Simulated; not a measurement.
# Tl2Se4In2, LDA: a self-consistent calculation at fixed positions

Program: an electronic-structure code (development build), plane waves with its own PAW datasets. The cell is a known structure type with other elements put in, at an estimated volume. It was generated, and needn't be a real material.

## Input

Lengths are in Å, energies in eV and positions fractional. Keys for the starting density, mixing and convergence are left out.

```yaml
crystal:
  lattice:
    - [0.0, 0.0, 6.653715]
    - [4.276787, -4.276787, 3.326858]
    - [4.276787, 4.276787, -3.326858]
  atoms:
    - { symbol: Tl, position: [0.25, 0.0, 0.0] }
    - { symbol: Tl, position: [0.75, 0.0, 0.0] }
    - { symbol: Se, position: [0.6667, 0.5, 0.8334] }
    - { symbol: Se, position: [0.1667, 0.1666, 0.5] }
    - { symbol: Se, position: [0.3333, 0.5, 0.1666] }
    - { symbol: Se, position: [0.8333, 0.8334, 0.5] }
    - { symbol: In, position: [0.75, 0.5, 0.5] }
    - { symbol: In, position: [0.25, 0.5, 0.5] }
kpoints:
  mp_grid: { grid: [4, 3, 3], shift: [0.0, 0.5, 0.5] }
magnetization:
  spin_polarized: false
scf:
  occupations: { method: fermi_dirac, width: 0.0131 }
  lower_state_search: "off"
hamiltonian:
  pseudopotentials: { kind: paw }
  xc: lda
basis:
  ecutwfc: 420
```

## Result

- Free energy: -54743.7791 eV per cell, -6842.9724 eV per atom (its zero depends on the PAW datasets)
- Energy extrapolated to zero smearing: -54743.7791 eV per cell
- Valence electrons: 116
- k-points at the start of the run: 14
- Spin: not polarised

Electrons near each atom are the smooth valence density's integral over a sphere (radii in Å: Tl 1.40, Se 1.40, In 1.40). The spheres may overlap, only waves up to 11 Å⁻¹ are summed, and the values aren't ionic charges.

| Atom | Electrons |
|---|---|
| Tl 1 | 11.12 |
| Tl 2 | 11.12 |
| Se 3 | 14.94 |
| Se 4 | 14.94 |
| Se 5 | 14.94 |
| Se 6 | 14.94 |
| In 7 | 11.55 |
| In 8 | 11.55 |

Long-wave Fourier components of the smooth valence density, as its integral over the cell times exp(-iG·r), in electrons:

| h k l | d, Å | Re | Im |
|---|---|---|---|
| 0 0 1 | 6.048 | -14.8 | 0.00 |
| 0 1 0 | 6.048 | -14.8 | 0.00 |
| 0 1 1 | 4.277 | 11.4 | 0.00 |
| 0 1 -1 | 4.277 | 11.4 | 0.00 |
| 2 1 -1 | 3.327 | 15.0 | 0.00 |
| 1 0 -2 | 3.316 | 34.8 | 0.00 |
| 1 1 1 | 3.316 | 34.8 | 0.00 |
| 1 1 -2 | 3.316 | -34.8 | 0.00 |
| 1 2 0 | 3.316 | -34.8 | 0.00 |
| 1 2 -1 | 3.316 | 34.8 | 0.00 |
| 1 -1 -1 | 3.316 | -34.8 | 0.00 |
| 1 0 1 | 3.316 | -34.8 | 0.00 |
| 1 -1 0 | 3.316 | 34.8 | 0.00 |
| 0 0 2 | 3.024 | 39.7 | 0.00 |

This state isn't known to be the ground state.
